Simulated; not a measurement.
# Zr2O4Cu2, r2SCAN: a self-consistent calculation at fixed positions

Program: an electronic-structure code (development build), plane waves with its own PAW datasets. The cell is a known structure type with other elements put in, then strained and with its atoms displaced. It was generated, and needn't be a real material.

## Input

Lengths are in Å, energies in eV and positions fractional. Keys for the starting density, mixing and convergence are left out.

```yaml
crystal:
  lattice:
    - [1.697073, 2.937997, 0.01226]
    - [-1.684789, 2.930905, 0.012331]
    - [-0.000228, 0.045751, 10.927956]
  atoms:
    - { symbol: Zr, position: [0.997403, 0.999796, 0.003616] }
    - { symbol: Zr, position: [0.976074, 0.004493, 0.498524] }
    - { symbol: O, position: [0.307734, 0.355569, 0.094567] }
    - { symbol: O, position: [0.695524, 0.642117, 0.586226] }
    - { symbol: O, position: [0.355346, 0.314601, 0.412146] }
    - { symbol: O, position: [0.669097, 0.65974, 0.920537] }
    - { symbol: Cu, position: [0.332602, 0.336114, 0.246933] }
    - { symbol: Cu, position: [0.677446, 0.659851, 0.754103] }
kpoints:
  mp_grid: { grid: [6, 6, 2], shift: [0.0, 0.5, 0.5] }
magnetization:
  spin_polarized: false
scf:
  occupations: { method: gaussian, width: 0.0262 }
  lower_state_search: "off"
hamiltonian:
  pseudopotentials: { kind: paw }
  xc: r2scan
basis:
  ecutwfc: 500
```

## Result

- Free energy: -23932.7417 eV per cell, -2991.5927 eV per atom (its zero depends on the PAW datasets)
- Energy extrapolated to zero smearing: -23932.7404 eV per cell
- Valence electrons: 86
- k-points at the start of the run: 36
- Spin: not polarised

Electrons near each atom are the smooth valence density's integral over a sphere (radii in Å: Zr 1.40, O 0.95, Cu 1.40). The spheres may overlap, only waves up to 11 Å⁻¹ are summed, and the values aren't ionic charges.

| Atom | Electrons |
|---|---|
| Zr 1 | 10.22 |
| Zr 2 | 10.26 |
| O 3 | 5.93 |
| O 4 | 5.83 |
| O 5 | 5.85 |
| O 6 | 5.84 |
| Cu 7 | 19.57 |
| Cu 8 | 19.01 |

Long-wave Fourier components of the smooth valence density, as its integral over the cell times exp(-iG·r), in electrons:

| h k l | d, Å | Re | Im |
|---|---|---|---|
| 0 0 1 | 10.928 | 0.82 | -0.87 |
| 0 0 2 | 5.464 | -6.12 | -0.45 |
| 0 0 3 | 3.643 | -2.14 | -0.59 |
| 1 0 0 | 2.936 | -9.91 | 1.81 |
| 1 1 0 | 2.934 | -11.9 | 1.08 |
| 0 1 0 | 2.925 | -13.2 | -0.72 |
| 1 1 1 | 2.840 | 32.0 | -1.43 |
| 1 0 1 | 2.838 | -32.8 | -0.15 |
| 1 0 -1 | 2.832 | 33.1 | -2.41 |
| 0 1 1 | 2.828 | -32.3 | 0.53 |
| 1 1 -1 | 2.828 | -32.4 | -0.57 |
| 0 1 -1 | 2.822 | 30.7 | 1.72 |
| 0 0 4 | 2.732 | 28.9 | 0.15 |
| 1 1 2 | 2.594 | 20.7 | 0.00 |

This state isn't known to be the ground state.
